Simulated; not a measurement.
# Nb2MnSr3O9, r2SCAN: a self-consistent calculation at fixed positions

Program: an electronic-structure code (development build), plane waves with its own PAW datasets. The cell is a known structure type with other elements put in, at an estimated volume. It was generated, and needn't be a real material.

## Input

Lengths are in Å, energies in eV and positions fractional. Keys for the starting density, mixing and convergence are left out.

```yaml
crystal:
  lattice:
    - [2.85167488, 4.9392342, 0.0]
    - [-2.85166583, 4.9392342, 0.0]
    - [0.0, 0.0, 7.00953366]
  atoms:
    - { symbol: Nb, position: [0.3333, 0.3334, 0.174] }
    - { symbol: Nb, position: [0.6667, 0.6666, 0.826] }
    - { symbol: Mn, position: [0.0, 0.0, 0.5] }
    - { symbol: Sr, position: [0.0, 0.0, 0.0] }
    - { symbol: Sr, position: [0.3333, 0.3334, 0.6659] }
    - { symbol: Sr, position: [0.6667, 0.6666, 0.3341] }
    - { symbol: O, position: [0.5, 0.5, 0.0] }
    - { symbol: O, position: [0.0, 0.5, 0.0] }
    - { symbol: O, position: [0.5, 0.0, 0.0] }
    - { symbol: O, position: [0.1732, 0.1732, 0.3216] }
    - { symbol: O, position: [0.6536, 0.1732, 0.3216] }
    - { symbol: O, position: [0.1732, 0.6536, 0.3216] }
    - { symbol: O, position: [0.3464, 0.8268, 0.6784] }
    - { symbol: O, position: [0.8268, 0.8268, 0.6784] }
    - { symbol: O, position: [0.8268, 0.3464, 0.6784] }
kpoints:
  mp_grid: { grid: [4, 4, 3], shift: [0.0, 0.0, 0.0] }
magnetization:
  spin_polarized: false
scf:
  occupations: { method: fermi_dirac }
  lower_state_search: "off"
hamiltonian:
  pseudopotentials: { kind: paw }
  xc: r2scan
basis:
  ecutwfc: 500
```

## Result

- Free energy: -28833.6596 eV per cell, -1922.2440 eV per atom (its zero depends on the PAW datasets)
- Energy extrapolated to zero smearing: -28833.5553 eV per cell
- Valence electrons: 125
- k-points at the start of the run: 17
- Spin: not polarised

Electrons near each atom are the smooth valence density's integral over a sphere (radii in Å: Nb 1.40, Mn 1.40, Sr 1.40, O 0.95). The spheres may overlap, only waves up to 11 Å⁻¹ are summed, and the values aren't ionic charges.

| Atom | Electrons |
|---|---|
| Nb 1 | 12.34 |
| Nb 2 | 12.34 |
| Mn 3 | 14.48 |
| Sr 4 | 7.98 |
| Sr 5 | 7.97 |
| Sr 6 | 7.97 |
| O 7 | 5.79 |
| O 8 | 5.79 |
| O 9 | 5.79 |
| O 10 | 5.77 |
| O 11 | 5.77 |
| O 12 | 5.77 |
| O 13 | 5.77 |
| O 14 | 5.77 |
| O 15 | 5.77 |

Long-wave Fourier components of the smooth valence density, as its integral over the cell times exp(-iG·r), in electrons:

| h k l | d, Å | Re | Im |
|---|---|---|---|
| 0 0 1 | 7.010 | -1.34 | 0.00 |
| 1 0 0 | 4.939 | 1.54 | 0.00 |
| 1 1 0 | 4.939 | 1.54 | 0.00 |
| 0 1 0 | 4.939 | 1.52 | 0.00 |
| 1 0 1 | 4.037 | -26.4 | 0.00 |
| 1 0 -1 | 4.037 | -0.53 | 0.00 |
| 1 1 1 | 4.037 | -0.53 | 0.00 |
| 1 1 -1 | 4.037 | -26.4 | 0.00 |
| 0 1 1 | 4.037 | -26.4 | 0.00 |
| 0 1 -1 | 4.037 | -0.53 | 0.00 |
| 0 0 2 | 3.505 | -1.20 | 0.00 |
| 1 0 2 | 2.858 | 4.95 | 0.00 |
| 1 0 -2 | 2.858 | 22.7 | 0.00 |
| 1 1 2 | 2.858 | 22.7 | 0.00 |

This state isn't known to be the ground state.
